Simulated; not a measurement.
# Cl6Rb2Mn, r2SCAN: a self-consistent calculation at fixed positions

Program: an electronic-structure code (development build), plane waves with its own PAW datasets. The cell is a known structure type with other elements put in, at an estimated volume. It was generated, and needn't be a real material.

## Input

Lengths are in Å, energies in eV and positions fractional. Keys for the starting density, mixing and convergence are left out.

```yaml
crystal:
  lattice:
    - [0.0, 4.969396, 4.969396]
    - [4.969396, 0.0, 4.969396]
    - [4.969396, 4.969396, 0.0]
  atoms:
    - { symbol: Cl, position: [0.764, 0.236, 0.236] }
    - { symbol: Cl, position: [0.236, 0.764, 0.236] }
    - { symbol: Cl, position: [0.236, 0.764, 0.764] }
    - { symbol: Cl, position: [0.764, 0.236, 0.764] }
    - { symbol: Cl, position: [0.236, 0.236, 0.764] }
    - { symbol: Cl, position: [0.764, 0.764, 0.236] }
    - { symbol: Rb, position: [0.25, 0.25, 0.25] }
    - { symbol: Rb, position: [0.75, 0.75, 0.75] }
    - { symbol: Mn, position: [0.0, 0.0, 0.0] }
kpoints:
  mp_grid: { grid: [3, 3, 3], shift: [0.0, 0.0, 0.0] }
magnetization:
  spin_polarized: false
scf:
  occupations: { method: cold, width: 0.0251 }
  lower_state_search: "off"
hamiltonian:
  pseudopotentials: { kind: paw }
  xc: r2scan
basis:
  ecutwfc: 500
```

## Result

- Free energy: -16973.7706 eV per cell, -1885.9745 eV per atom (its zero depends on the PAW datasets)
- Energy extrapolated to zero smearing: -16973.7704 eV per cell
- Valence electrons: 75
- k-points at the start of the run: 4
- Spin: not polarised

Electrons near each atom are the smooth valence density's integral over a sphere (radii in Å: Cl 1.28, Rb 1.40, Mn 1.40). The spheres may overlap, only waves up to 11 Å⁻¹ are summed, and the values aren't ionic charges.

| Atom | Electrons |
|---|---|
| Cl 1 | 6.18 |
| Cl 2 | 6.18 |
| Cl 3 | 6.18 |
| Cl 4 | 6.18 |
| Cl 5 | 6.18 |
| Cl 6 | 6.18 |
| Rb 7 | 7.45 |
| Rb 8 | 7.45 |
| Mn 9 | 14.45 |

Long-wave Fourier components of the smooth valence density, as its integral over the cell times exp(-iG·r), in electrons:

| h k l | d, Å | Re | Im |
|---|---|---|---|
| 0 1 0 | 5.738 | 16.2 | 0.00 |
| 1 0 0 | 5.738 | 16.2 | 0.00 |
| 1 1 1 | 5.738 | 16.2 | 0.00 |
| 0 0 1 | 5.738 | 16.2 | 0.00 |
| 0 1 1 | 4.969 | 10.9 | 0.00 |
| 1 0 1 | 4.969 | 10.9 | 0.00 |
| 1 1 0 | 4.969 | 10.9 | 0.00 |
| 1 1 2 | 3.514 | 12.8 | 0.00 |
| 1 2 1 | 3.514 | 12.8 | 0.00 |
| 1 -1 0 | 3.514 | 12.8 | 0.00 |
| 2 1 1 | 3.514 | 12.8 | 0.00 |
| 0 1 -1 | 3.514 | 12.8 | 0.00 |
| 1 0 -1 | 3.514 | 12.8 | 0.00 |
| 1 2 0 | 2.997 | 9.60 | 0.00 |

This state isn't known to be the ground state.
